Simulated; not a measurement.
# Si2Pt2Th, PBEsol: a self-consistent calculation at fixed positions

Program: an electronic-structure code (development build), plane waves with its own PAW datasets. The cell matches entry 1538199 of the Crystallography Open Database, at 0.978 times its volume per atom.

## Input

Lengths are in Å, energies in eV and positions fractional. Keys for the starting density, mixing and convergence are left out.

```yaml
crystal:
  lattice:
    - [0.0, 4.224279, 0.0]
    - [4.224279, 0.0, 0.0]
    - [2.11214, 2.11214, -4.856764]
  atoms:
    - { symbol: Si, position: [0.375, 0.375, 0.25] }
    - { symbol: Si, position: [0.625, 0.625, 0.75] }
    - { symbol: Pt, position: [0.75, 0.25, 0.5] }
    - { symbol: Pt, position: [0.25, 0.75, 0.5] }
    - { symbol: Th, position: [0.0, 0.0, 0.0] }
kpoints:
  mp_grid: { grid: [5, 5, 4], shift: [0.5, 0.5, 0.0] }
magnetization:
  spin_polarized: false
scf:
  occupations: { method: fermi_dirac }
  lower_state_search: "off"
hamiltonian:
  pseudopotentials: { kind: paw }
  xc: pbesol
basis:
  ecutwfc: 420
```

## Result

- Free energy: -39072.0914 eV per cell, -7814.4183 eV per atom (its zero depends on the PAW datasets)
- Energy extrapolated to zero smearing: -39072.0578 eV per cell
- Valence electrons: 56
- k-points at the start of the run: 33
- Spin: not polarised

Electrons near each atom are the smooth valence density's integral over a sphere (radii in Å: Si 1.40, Pt 1.40, Th 1.40). The spheres may overlap, only waves up to 11 Å⁻¹ are summed, and the values aren't ionic charges.

| Atom | Electrons |
|---|---|
| Si 1 | 3.91 |
| Si 2 | 3.91 |
| Pt 3 | 17.34 |
| Pt 4 | 17.34 |
| Th 5 | 8.54 |

Long-wave Fourier components of the smooth valence density, as its integral over the cell times exp(-iG·r), in electrons:

| h k l | d, Å | Re | Im |
|---|---|---|---|
| 0 0 1 | 4.857 | -21.8 | 0.00 |
| 0 1 1 | 3.874 | 3.18 | 0.00 |
| 1 0 1 | 3.874 | 3.18 | 0.00 |
| 1 0 0 | 3.874 | 3.18 | 0.00 |
| 0 1 0 | 3.874 | 3.18 | 0.00 |
| 1 1 1 | 2.987 | -15.9 | 0.00 |
| 1 -1 0 | 2.987 | -15.8 | 0.00 |
| 0 1 2 | 2.570 | 3.42 | 0.00 |
| 0 1 -1 | 2.570 | 3.42 | 0.00 |
| 1 0 2 | 2.570 | 3.42 | 0.00 |
| 1 0 -1 | 2.570 | 3.42 | 0.00 |
| 1 1 0 | 2.544 | 20.7 | 0.00 |
| 1 1 2 | 2.544 | 20.7 | 0.00 |
| 1 -1 1 | 2.544 | 20.7 | 0.00 |

This state isn't known to be the ground state.
